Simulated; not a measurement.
# Pb2Nd4Ni4, r2SCAN: a self-consistent calculation at fixed positions

Program: an electronic-structure code (development build), plane waves with its own PAW datasets. The cell is a known structure type with other elements put in, at an estimated volume. It was generated, and needn't be a real material.

## Input

Lengths are in Å, energies in eV and positions fractional. Keys for the starting density, mixing and convergence are left out.

```yaml
crystal:
  lattice:
    - [7.629118, 0.0, 0.0]
    - [0.0, 7.629118, 0.0]
    - [0.0, 0.0, 3.843922]
  atoms:
    - { symbol: Pb, position: [0.0, 0.0, 0.0] }
    - { symbol: Pb, position: [0.5, 0.5, 0.0] }
    - { symbol: Nd, position: [0.17621, 0.67621, 0.5] }
    - { symbol: Nd, position: [0.32379, 0.17621, 0.5] }
    - { symbol: Nd, position: [0.82379, 0.32379, 0.5] }
    - { symbol: Nd, position: [0.67621, 0.82379, 0.5] }
    - { symbol: Ni, position: [0.3815, 0.8815, 0.0] }
    - { symbol: Ni, position: [0.1185, 0.3815, 0.0] }
    - { symbol: Ni, position: [0.6185, 0.1185, 0.0] }
    - { symbol: Ni, position: [0.8815, 0.6185, 0.0] }
kpoints:
  mp_grid: { grid: [3, 3, 5], shift: [0.5, 0.5, 0.5] }
magnetization:
  spin_polarized: false
scf:
  occupations: { method: fermi_dirac }
  lower_state_search: standard
hamiltonian:
  pseudopotentials: { kind: paw }
  xc: r2scan
basis:
  ecutwfc: 500
```

## Result

- Free energy: -76597.0212 eV per cell, -7659.7021 eV per atom (its zero depends on the PAW datasets)
- Energy extrapolated to zero smearing: -76596.3042 eV per cell
- Valence electrons: 156
- k-points at the start of the run: 9
- Spin: not polarised

Electrons near each atom are the smooth valence density's integral over a sphere (radii in Å: Pb 1.40, Nd 1.40, Ni 1.38). The spheres may overlap, only waves up to 11 Å⁻¹ are summed, and the values aren't ionic charges.

| Atom | Electrons |
|---|---|
| Pb 1 | 12.18 |
| Pb 2 | 12.18 |
| Nd 3 | 11.51 |
| Nd 4 | 11.51 |
| Nd 5 | 11.51 |
| Nd 6 | 11.51 |
| Ni 7 | 17.55 |
| Ni 8 | 17.55 |
| Ni 9 | 17.55 |
| Ni 10 | 17.55 |

Long-wave Fourier components of the smooth valence density, as the integral over the cell of the density times exp(-iG·r), in electrons:

| h k l | d, Å | Re | Im |
|---|---|---|---|
| 1 1 0 | 5.395 | -21.5 | 0.00 |
| 1 -1 0 | 5.395 | -21.5 | 0.00 |
| 0 0 1 | 3.844 | 45.3 | 0.00 |
| 0 2 0 | 3.815 | 3.36 | 0.00 |
| 2 0 0 | 3.815 | 3.36 | 0.00 |
| 1 2 0 | 3.412 | 17.4 | 0.00 |
| 1 -2 0 | 3.412 | -17.4 | 0.00 |
| 2 1 0 | 3.412 | -17.4 | 0.00 |
| 2 -1 0 | 3.412 | 17.4 | 0.00 |
| 1 1 1 | 3.131 | -8.96 | 0.00 |
| 1 1 -1 | 3.131 | -8.96 | 0.00 |
| 1 -1 1 | 3.131 | -8.96 | 0.00 |
| 1 -1 -1 | 3.131 | -8.96 | 0.00 |
| 0 2 1 | 2.708 | 31.1 | 0.00 |

This state isn't known to be the ground state. Spin polarisation was switched off, and a magnetic state may lie much lower.
